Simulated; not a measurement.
# P8Cu4As, a composed functional: a self-consistent calculation at fixed positions

Program: an electronic-structure code (development build), plane waves with its own PAW datasets. The cell is a crystal's, with a point defect. It was generated, and needn't be a real material.

## Input

Lengths are in Å, energies in eV and positions fractional. Keys for the starting density, mixing and convergence are left out.

```yaml
crystal:
  lattice:
    - [6.001074, -0.021502, 0.014188]
    - [-0.017814, 4.938919, 0.010197]
    - [3.016977, 0.003979, 7.184452]
  atoms:
    - { symbol: P, position: [0.835138, 0.128709, 0.583634] }
    - { symbol: P, position: [0.692171, 0.636556, 0.912496] }
    - { symbol: P, position: [0.164677, 0.868336, 0.412017] }
    - { symbol: P, position: [0.307235, 0.376997, 0.099818] }
    - { symbol: Cu, position: [0.713048, 0.439177, 0.407946] }
    - { symbol: Cu, position: [0.754681, 0.946564, 0.093473] }
    - { symbol: Cu, position: [0.275349, 0.528982, 0.586682] }
    - { symbol: Cu, position: [0.234523, 0.021002, 0.888824] }
    - { symbol: P, position: [0.564615, 0.7612, 0.676393] }
    - { symbol: P, position: [0.938198, 0.273762, 0.807571] }
    - { symbol: P, position: [0.439601, 0.236027, 0.288637] }
    - { symbol: P, position: [0.048031, 0.729388, 0.207702] }
    - { symbol: As, position: [0.047146, 0.651558, 0.903817] }
kpoints:
  mp_grid: { grid: [3, 4, 3], shift: [0.0, 0.0, 0.5] }
magnetization:
  spin_polarized: false
scf:
  occupations: { method: fermi_dirac, width: 0.0594 }
  lower_state_search: "off"
hamiltonian:
  pseudopotentials: { kind: paw }
  xc: { exchange: r2scan, correlation: pbe }
total_charge: -1
basis:
  ecutwfc: 500
```

## Result

- Free energy: -37444.5261 eV per cell, -2880.3482 eV per atom (its zero depends on the PAW datasets)
- Energy extrapolated to zero smearing: -37444.5004 eV per cell
- Valence electrons: 132
- k-points at the start of the run: 19
- Spin: not polarised

Electrons near each atom are the smooth valence density's integral over a sphere (radii in Å: P 1.39, Cu 1.40, As 1.40). The spheres may overlap, only waves up to 11 Å⁻¹ are summed, and the values aren't ionic charges.

| Atom | Electrons |
|---|---|
| P 1 | 4.79 |
| P 2 | 5.15 |
| P 3 | 4.85 |
| P 4 | 4.88 |
| Cu 5 | 18.66 |
| Cu 6 | 18.85 |
| Cu 7 | 18.79 |
| Cu 8 | 18.89 |
| P 9 | 4.73 |
| P 10 | 5.14 |
| P 11 | 4.93 |
| P 12 | 5.06 |
| As 13 | 15.16 |

Long-wave Fourier components of the smooth valence density, as its integral over the cell times exp(-iG·r), in electrons:

| h k l | d, Å | Re | Im |
|---|---|---|---|
| 0 0 1 | 7.177 | 9.13 | 8.14 |
| 1 0 1 | 5.546 | 45.9 | 7.33 |
| 1 0 0 | 5.527 | 9.21 | -3.61 |
| 0 1 0 | 4.939 | -7.35 | 10.7 |
| 0 1 1 | 4.077 | 32.8 | 10.7 |
| 0 1 -1 | 4.061 | 45.1 | 14.6 |
| 1 0 2 | 3.750 | 6.75 | 13.2 |
| 1 0 -1 | 3.733 | -13.9 | -8.89 |
| 1 -1 0 | 3.698 | -0.12 | -7.30 |
| 1 -1 1 | 3.698 | 1.30 | -10.9 |
| 1 1 1 | 3.679 | -16.0 | 5.68 |
| 1 1 0 | 3.668 | 6.89 | 12.1 |
| 0 0 2 | 3.589 | 22.9 | 11.4 |
| 2 0 1 | 3.001 | 5.27 | -0.88 |

This state isn't known to be the ground state.
